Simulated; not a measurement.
# Co2Be2, PBEsol: a self-consistent calculation at fixed positions

Program: an electronic-structure code (development build), plane waves with its own PAW datasets. The cell is a crystal's, with a point defect. It was generated, and needn't be a real material.

## Input

Lengths are in Å, energies in eV and positions fractional. Keys for the starting density, mixing and convergence are left out.

```yaml
crystal:
  lattice:
    - [2.444325, -0.014874, -2.392114]
    - [0.029452, 2.482679, 0.044327]
    - [2.649062, 0.073779, 2.596851]
  atoms:
    - { symbol: Co, position: [0.001147, 0.996397, 0.999044] }
    - { symbol: Be, position: [0.494635, 0.991824, 0.492256] }
    - { symbol: Co, position: [0.017469, 0.495007, 0.493408] }
    - { symbol: Be, position: [0.492175, 0.521626, 0.004371] }
kpoints:
  mp_grid: { grid: [5, 7, 5], shift: [0.0, 0.5, 0.0] }
magnetization:
  spin_polarized: false
scf:
  occupations: { method: fermi_dirac }
  lower_state_search: "off"
hamiltonian:
  pseudopotentials: { kind: paw }
  xc: pbesol
basis:
  ecutwfc: 420
```

## Result

- Free energy: -10366.7959 eV per cell, -2591.6990 eV per atom (its zero depends on the PAW datasets)
- Energy extrapolated to zero smearing: -10366.7429 eV per cell
- Valence electrons: 38
- k-points at the start of the run: 88
- Spin: not polarised

Electrons near each atom are the smooth valence density's integral over a sphere (radii in Å: Co 1.39, Be 1.31). The spheres may overlap, only waves up to 11 Å⁻¹ are summed, and the values aren't ionic charges.

| Atom | Electrons |
|---|---|
| Co 1 | 17.90 |
| Be 2 | 2.96 |
| Co 3 | 17.90 |
| Be 4 | 2.94 |

Long-wave Fourier components of the smooth valence density, as its integral over the cell times exp(-iG·r), in electrons:

| h k l | d, Å | Re | Im |
|---|---|---|---|
| 0 0 1 | 3.706 | 0.01 | -0.57 |
| 1 0 0 | 3.419 | 25.1 | -1.66 |
| 1 0 1 | 2.540 | 0.02 | 0.81 |
| 1 0 -1 | 2.487 | 0.13 | 1.53 |
| 0 1 1 | 2.102 | 19.6 | 1.03 |
| 0 1 -1 | 2.024 | 19.1 | 0.08 |
| 1 -1 0 | 2.017 | 0.09 | 1.09 |
| 1 1 0 | 1.999 | 0.03 | 0.88 |
| 0 0 2 | 1.853 | 17.8 | 0.84 |
| 1 1 1 | 1.794 | 17.2 | -0.13 |
| 1 -1 -1 | 1.787 | 16.9 | -1.86 |
| 1 -1 1 | 1.756 | 16.7 | -1.04 |
| 1 1 -1 | 1.727 | 16.4 | -0.91 |
| 2 0 0 | 1.710 | 15.9 | -1.87 |

This state isn't known to be the ground state.
